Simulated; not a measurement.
# Te2Zr2, a composed functional: a self-consistent calculation at fixed positions

Program: an electronic-structure code (development build), plane waves with its own PAW datasets. The cell matches entry 1522927 of the Crystallography Open Database, at 0.981 times its volume per atom.

## Input

Lengths are in Å, energies in eV and positions fractional. Keys for the starting density, mixing and convergence are left out.

```yaml
crystal:
  lattice:
    - [1.968552, 3.40963, 0.0]
    - [-1.968552, 3.40963, 0.0]
    - [0.0, 0.0, 6.650944]
  atoms:
    - { symbol: Te, position: [0.3333, 0.3334, 0.25] }
    - { symbol: Te, position: [0.6666, 0.6667, 0.75] }
    - { symbol: Zr, position: [0.0, 0.0, 0.0] }
    - { symbol: Zr, position: [0.0, 0.0, 0.5] }
kpoints:
  mp_grid: { grid: [3, 3, 2], shift: [0, 0, 0] }
magnetization:
  spin_polarized: false
scf:
  occupations: { method: fermi_dirac, width: 0.0218 }
hamiltonian:
  pseudopotentials: { kind: paw }
  xc:
    exchange: pbe
    correlation: pbe
    exx: { coeff: 0.262, omega: 0.272 }
basis:
  ecutwfc: 420
```

## Result

The hybrid ran on the mesh above. Its free energy and density were then corrected to a 5×5×3 mesh, by adding the change that a PBE run showed between the two meshes.

- Free energy: -22344.3422 eV per cell, -5586.0856 eV per atom (its zero depends on the PAW datasets)
- Valence electrons: 56
- k-points at the start of the run: 8
- Spin: not polarised

Electrons near each atom are the smooth valence density's integral over a sphere (radii in Å: Te 1.40, Zr 1.40). The spheres may overlap, only waves up to 11 Å⁻¹ are summed, and the values aren't ionic charges.

| Atom | Electrons |
|---|---|
| Te 1 | 14.47 |
| Te 2 | 14.47 |
| Zr 3 | 10.21 |
| Zr 4 | 10.21 |

Long-wave Fourier components of the smooth valence density, as the integral over the cell of the density times exp(-iG·r), in electrons:

| h k l | d, Å | Re | Im |
|---|---|---|---|
| 0 1 0 | 3.410 | 3.20 | 0.00 |
| 1 0 0 | 3.410 | 3.20 | 0.00 |
| 1 1 0 | 3.410 | 3.20 | 0.00 |
| 0 0 2 | 3.325 | -7.35 | 0.00 |
| 0 1 1 | 3.034 | -16.4 | 0.01 |
| 0 1 -1 | 3.034 | 16.4 | -0.01 |
| 1 0 1 | 3.034 | -16.4 | -0.01 |
| 1 0 -1 | 3.034 | 16.4 | 0.01 |
| 1 1 1 | 3.034 | 16.4 | 0.00 |
| 1 1 -1 | 3.034 | -16.4 | 0.00 |
| 0 1 2 | 2.381 | 15.9 | 0.00 |
| 0 1 -2 | 2.381 | 15.9 | 0.00 |
| 1 0 2 | 2.381 | 15.9 | 0.00 |
| 1 0 -2 | 2.381 | 15.9 | 0.00 |

This state isn't known to be the ground state.
